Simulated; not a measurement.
# Ti2P2H4S4, a composed functional: a self-consistent calculation at fixed positions

Program: an electronic-structure code (development build), plane waves with its own PAW datasets. The cell is a known structure type with other elements put in, at an estimated volume. It was generated, and needn't be a real material.

## Input

Lengths are in Å, energies in eV and positions fractional. Keys for the starting density, mixing and convergence are left out.

```yaml
crystal:
  lattice:
    - [3.696916, 3.687867, 0.0]
    - [3.696916, -3.687867, 0.0]
    - [3.206198, 0.0, -6.51442]
  atoms:
    - { symbol: Ti, position: [0.64284, 0.35716, 0.75], spin: 1.0 }
    - { symbol: Ti, position: [0.35716, 0.64284, 0.25], spin: -1.0 }
    - { symbol: P, position: [0.17744, 0.82256, 0.75] }
    - { symbol: P, position: [0.82256, 0.17744, 0.25] }
    - { symbol: H, position: [0.947, 0.815, 0.888] }
    - { symbol: H, position: [0.185, 0.053, 0.612] }
    - { symbol: H, position: [0.053, 0.185, 0.112] }
    - { symbol: H, position: [0.815, 0.947, 0.388] }
    - { symbol: S, position: [0.39997, 0.83463, 0.83945] }
    - { symbol: S, position: [0.16537, 0.60003, 0.66055] }
    - { symbol: S, position: [0.60003, 0.16537, 0.16055] }
    - { symbol: S, position: [0.83463, 0.39997, 0.33945] }
kpoints:
  mp_grid: { grid: [4, 4, 3], shift: [0.5, 0.5, 0.5] }
magnetization:
  spin_polarized: true
scf:
  occupations: { method: fermi_dirac, width: 0.0393 }
hamiltonian:
  pseudopotentials: { kind: paw }
  xc: { exchange: { slater: 0.58, rpbe: 0.42 }, correlation: lda }
total_charge: 2
basis:
  ecutwfc: 420
```

## Result

- Free energy: -10075.7301 eV per cell, -839.6442 eV per atom (its zero depends on the PAW datasets)
- Energy extrapolated to zero smearing: -10075.7240 eV per cell
- Valence electrons: 60
- k-points at the start of the run: 16
- Spin: collinear
- Total spin moment of the cell: about 0.0 μB

Electrons near each atom are the smooth valence density's integral over a sphere (radii in Å: Ti 1.40, P 1.39, H 0.66, S 1.32). The spheres may overlap, only waves up to 11 Å⁻¹ are summed, and the values aren't ionic charges. The spin moments are the program's own, from other spheres that don't overlap.

| Atom | Electrons | Spin moment, μB |
|---|---|---|
| Ti 1 | 10.33 | 1.56 |
| Ti 2 | 10.33 | -1.56 |
| P 3 | 8.22 | 0.00 |
| P 4 | 8.22 | 0.00 |
| H 5 | 0.87 | 0.00 |
| H 6 | 0.87 | 0.00 |
| H 7 | 0.87 | 0.00 |
| H 8 | 0.87 | 0.00 |
| S 9 | 6.25 | 0.00 |
| S 10 | 6.25 | 0.00 |
| S 11 | 6.25 | 0.00 |
| S 12 | 6.25 | 0.00 |

Long-wave Fourier components of the smooth valence density, as its integral over the cell times exp(-iG·r), in electrons:

| h k l | d, Å | Re | Im |
|---|---|---|---|
| 1 0 0 | 4.932 | -9.24 | 0.00 |
| 0 1 0 | 4.932 | -9.24 | 0.00 |
| 1 0 1 | 4.755 | -2.72 | 0.00 |
| 0 1 1 | 4.755 | 2.72 | 0.00 |
| 1 -1 0 | 3.688 | -17.7 | 0.00 |
| 0 1 -1 | 3.428 | 4.26 | 0.00 |
| 1 0 -1 | 3.428 | -4.26 | 0.00 |
| 1 1 0 | 3.317 | 21.5 | 0.00 |
| 0 0 2 | 3.257 | -24.4 | 0.00 |
| 0 1 2 | 3.253 | 5.59 | 0.00 |
| 1 0 2 | 3.253 | 5.59 | 0.00 |
| 1 -1 1 | 3.209 | 15.7 | 0.00 |
| 1 -1 -1 | 3.209 | -15.7 | 0.00 |
| 1 1 2 | 3.110 | -11.8 | 0.00 |

This state isn't known to be the ground state.
